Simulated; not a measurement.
# Si4Ho2Cr4, PBE: a self-consistent calculation at fixed positions

Program: an electronic-structure code (development build), plane waves with its own PAW datasets. The cell is strained, with displaced atoms. It was generated, and needn't be a real material.

## Input

Lengths are in Å, energies in eV and positions fractional. Keys for the starting density, mixing and convergence are left out.

```yaml
crystal:
  lattice:
    - [0.017288, 7.914402, -0.135975]
    - [3.917927, 0.008644, -0.002945]
    - [1.967297, 2.075527, -5.556651]
  atoms:
    - { symbol: Si, position: [0.204513, 0.356861, 0.215337], spin: 0.0 }
    - { symbol: Si, position: [0.670614, 0.337486, 0.204962], spin: 0.0 }
    - { symbol: Si, position: [0.32576, 0.609556, 0.77357], spin: 0.0 }
    - { symbol: Si, position: [0.793375, 0.570322, 0.798809], spin: 0.0 }
    - { symbol: Ho, position: [0.019419, 0.993882, 0.98968], spin: 4.0 }
    - { symbol: Ho, position: [0.469081, 0.012158, 0.006419], spin: -4.0 }
    - { symbol: Cr, position: [0.354224, 0.232115, 0.486862], spin: 3.0 }
    - { symbol: Cr, position: [0.873148, 0.20187, 0.544138], spin: -3.0 }
    - { symbol: Cr, position: [0.108521, 0.75474, 0.51863], spin: 3.0 }
    - { symbol: Cr, position: [0.618532, 0.720945, 0.516018], spin: -3.0 }
kpoints:
  mp_grid: { grid: [3, 5, 3], shift: [0.0, 0.5, 0.5] }
magnetization:
  spin_polarized: true
scf:
  occupations: { method: fermi_dirac }
hamiltonian:
  pseudopotentials: { kind: paw }
  xc: pbe
basis:
  ecutwfc: 420
```

## Result

- Free energy: -38695.2801 eV per cell, -3869.5280 eV per atom (its zero depends on the PAW datasets)
- Energy extrapolated to zero smearing: -38695.1133 eV per cell
- Valence electrons: 114
- k-points at the start of the run: 23
- Spin: collinear
- Total spin moment of the cell: about -7.4 μB

Electrons near each atom are the smooth valence density's integral over a sphere (radii in Å: Si 1.40, Ho 1.40, Cr 1.40). The spheres may overlap, only waves up to 11 Å⁻¹ are summed, and the values aren't ionic charges. The spin moments are the program's own, from other spheres that don't overlap.

| Atom | Electrons | Spin moment, μB |
|---|---|---|
| Si 1 | 3.75 | 0.00 |
| Si 2 | 3.57 | 0.01 |
| Si 3 | 3.76 | 0.01 |
| Si 4 | 3.80 | 0.00 |
| Ho 5 | 18.87 | -3.67 |
| Ho 6 | 19.01 | -3.65 |
| Cr 7 | 13.50 | 2.05 |
| Cr 8 | 13.36 | 2.34 |
| Cr 9 | 13.44 | -2.11 |
| Cr 10 | 13.37 | -2.27 |

Long-wave Fourier components of the smooth valence density, as its integral over the cell times exp(-iG·r), in electrons:

| h k l | d, Å | Re | Im |
|---|---|---|---|
| 1 0 0 | 7.368 | 0.62 | -6.47 |
| 0 0 1 | 5.519 | -9.90 | 5.49 |
| 1 0 1 | 5.481 | -4.81 | 0.59 |
| 1 0 -1 | 3.801 | 1.94 | -8.32 |
| 2 0 1 | 3.764 | 23.8 | 3.25 |
| 0 1 1 | 3.694 | 21.6 | -1.56 |
| 0 1 0 | 3.691 | 28.4 | -1.25 |
| 2 0 0 | 3.684 | 24.1 | 1.96 |
| 1 1 1 | 3.482 | 1.56 | 2.41 |
| 1 -1 0 | 3.469 | 4.95 | -6.56 |
| 1 1 0 | 3.153 | 1.97 | -3.11 |
| 1 -1 -1 | 3.147 | -1.43 | -5.38 |
| 1 0 2 | 2.964 | 5.15 | -6.86 |
| 2 1 1 | 2.790 | -6.37 | -3.99 |

This state isn't known to be the ground state. An open f shell has many self-consistent states, and a run often ends in a higher one.
